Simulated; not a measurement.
# Nd2Mg10Fe2, PBE +U: a self-consistent calculation at fixed positions

Program: an electronic-structure code (development build), plane waves with its own PAW datasets. The cell is a crystal's, with a point defect. It was generated, and needn't be a real material.

## Input

Lengths are in Å, energies in eV and positions fractional. Keys for the starting density, mixing and convergence are left out.

```yaml
crystal:
  lattice:
    - [4.338458, 0.027944, -0.018789]
    - [2.138094, -5.095723, -0.068562]
    - [0.057816, -0.163412, -13.7285]
  atoms:
    - { symbol: Nd, position: [0.639172, 0.762537, 0.747524], spin: 3.0 }
    - { symbol: Nd, position: [0.360316, 0.250002, 0.254708], spin: -3.0 }
    - { symbol: Mg, position: [0.351981, 0.330932, 0.744745] }
    - { symbol: Fe, position: [0.680138, 0.640142, 0.261889], spin: 4.0 }
    - { symbol: Mg, position: [0.901203, 0.187017, 0.859743] }
    - { symbol: Mg, position: [0.118275, 0.782012, 0.36331] }
    - { symbol: Mg, position: [0.088743, 0.796557, 0.144149] }
    - { symbol: Mg, position: [0.919249, 0.199704, 0.639242] }
    - { symbol: Mg, position: [0.213424, 0.576875, 0.938571] }
    - { symbol: Mg, position: [0.796856, 0.381409, 0.427941] }
    - { symbol: Mg, position: [0.793449, 0.424593, 0.079913] }
    - { symbol: Fe, position: [0.215688, 0.572588, 0.577752], spin: -4.0 }
    - { symbol: Mg, position: [0.485295, 0.019719, 0.004345] }
    - { symbol: Mg, position: [0.485503, 0.005939, 0.506337] }
kpoints:
  mp_grid: { grid: [5, 4, 2], shift: [0.0, 0.5, 0.0] }
magnetization:
  spin_polarized: true
scf:
  occupations: { method: fermi_dirac }
hamiltonian:
  pseudopotentials: { kind: paw }
  xc: pbe
  hubbard:
    sites:
      - { species: Fe, l: d, u_eff: 4.61 }
      - { species: Nd, l: f, u_eff: 6.25 }
    projectors: all-electron-ortho-atomic
basis:
  ecutwfc: 420
```

## Result

- Free energy: -42853.5588 eV per cell, -3060.9685 eV per atom (its zero depends on the PAW datasets)
- Energy extrapolated to zero smearing: -42853.4361 eV per cell
- Valence electrons: 160
- k-points at the start of the run: 20
- Spin: collinear
- Total spin moment of the cell: about 0.1 μB

Electrons near each atom are the smooth valence density's integral over a sphere (radii in Å: Nd 1.40, Mg 1.40, Fe 1.40). The spheres may overlap, only waves up to 11 Å⁻¹ are summed, and the values aren't ionic charges. The spin moments are the program's own, from other spheres that don't overlap.

| Atom | Electrons | Spin moment, μB |
|---|---|---|
| Nd 1 | 11.53 | 3.20 |
| Nd 2 | 11.53 | -3.16 |
| Mg 3 | 9.30 | 0.05 |
| Fe 4 | 15.47 | 2.71 |
| Mg 5 | 9.03 | 0.01 |
| Mg 6 | 9.04 | -0.01 |
| Mg 7 | 9.02 | -0.01 |
| Mg 8 | 9.06 | 0.03 |
| Mg 9 | 8.95 | 0.00 |
| Mg 10 | 9.01 | 0.00 |
| Mg 11 | 8.99 | -0.01 |
| Fe 12 | 15.17 | -2.79 |
| Mg 13 | 8.91 | -0.01 |
| Mg 14 | 8.88 | 0.01 |

Long-wave Fourier components of the smooth valence density, as its integral over the cell times exp(-iG·r), in electrons:

| h k l | d, Å | Re | Im |
|---|---|---|---|
| 0 0 1 | 13.725 | -7.55 | -3.74 |
| 0 0 2 | 6.863 | -10.7 | -5.61 |
| 0 1 0 | 5.108 | -19.4 | 2.87 |
| 0 1 1 | 4.825 | 18.8 | 3.29 |
| 0 1 -1 | 4.751 | -9.71 | -5.96 |
| 0 0 3 | 4.575 | 5.34 | 10.3 |
| 0 1 2 | 4.145 | 8.15 | 0.15 |
| 0 1 -2 | 4.052 | 4.87 | -7.99 |
| 1 0 0 | 4.011 | -2.16 | -2.39 |
| 1 1 0 | 3.975 | -3.24 | 1.56 |
| 1 0 -1 | 3.852 | -7.11 | 3.54 |
| 1 0 1 | 3.849 | 6.80 | 5.84 |
| 1 1 1 | 3.836 | -10.9 | -0.34 |
| 1 1 -1 | 3.801 | 7.47 | -3.98 |

This state isn't known to be the ground state. An open f shell has many self-consistent states, and a run often ends in a higher one.
